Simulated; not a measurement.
# SH, r2SCAN: a self-consistent calculation at fixed positions

Program: an electronic-structure code (development build), plane waves with its own PAW datasets. The system is an isolated atom, molecule or cluster in a periodic box.

## Input

Lengths are in Å, energies in eV and positions fractional. Keys for the starting density, mixing and convergence are left out.

```yaml
crystal:
  lattice:
    - [12.053228, 0.0, 0.0]
    - [0.0, 12.469837, 0.0]
    - [0.0, 0.0, 11.79444]
  atoms:
    - { symbol: S, position: [0.474943105, 0.540795746, 0.5290812], spin: 1.0 }
    - { symbol: H, position: [0.525056895, 0.459204254, 0.4709188], spin: 0.0 }
kpoints:
  mp_grid: { grid: [1, 1, 1], shift: [0.0, 0.0, 0.0] }
magnetization:
  spin_polarized: true
scf:
  occupations: { method: fermi_dirac }
hamiltonian:
  pseudopotentials: { kind: paw }
  xc: r2scan
basis:
  ecutwfc: 500
```

## Result

- Free energy: -920.3100 eV per cell, -460.1550 eV per atom (its zero depends on the PAW datasets)
- Energy extrapolated to zero smearing: -920.3083 eV per cell
- Valence electrons: 7
- k-points at the start of the run: 1
- Spin: collinear
- Total spin moment of the cell: about 1.0 μB

Electrons near each atom are the smooth valence density's integral over a sphere (radii in Å: S 1.32, H 0.66). The spheres may overlap, only waves up to 11 Å⁻¹ are summed, and the values aren't ionic charges. The spin moments are the program's own, from other spheres that don't overlap.

| Atom | Electrons | Spin moment, μB |
|---|---|---|
| S 1 | 5.15 | 0.14 |
| H 2 | 0.74 | -0.01 |

Long-wave Fourier components of the smooth valence density, as its integral over the cell times exp(-iG·r), in electrons:

| h k l | d, Å | Re | Im |
|---|---|---|---|
| 0 1 0 | 12.470 | -6.46 | 1.25 |
| 1 0 0 | 12.053 | -6.58 | -0.78 |
| 0 0 1 | 11.794 | -6.49 | 0.89 |
| 1 1 0 | 8.666 | 6.34 | -0.46 |
| 1 -1 0 | 8.666 | 5.81 | 1.87 |
| 0 1 1 | 8.569 | 5.75 | -1.98 |
| 0 1 -1 | 8.569 | 6.22 | -0.34 |
| 1 0 1 | 8.430 | 6.26 | -0.12 |
| 1 0 -1 | 8.430 | 5.95 | 1.54 |
| 1 1 1 | 6.984 | -5.81 | 1.22 |
| 1 1 -1 | 6.984 | -5.96 | -0.36 |
| 1 -1 1 | 6.984 | -5.76 | -0.98 |
| 1 -1 -1 | 6.984 | -5.02 | -2.47 |
| 0 2 0 | 6.235 | 5.06 | -2.05 |

This state isn't known to be the ground state.
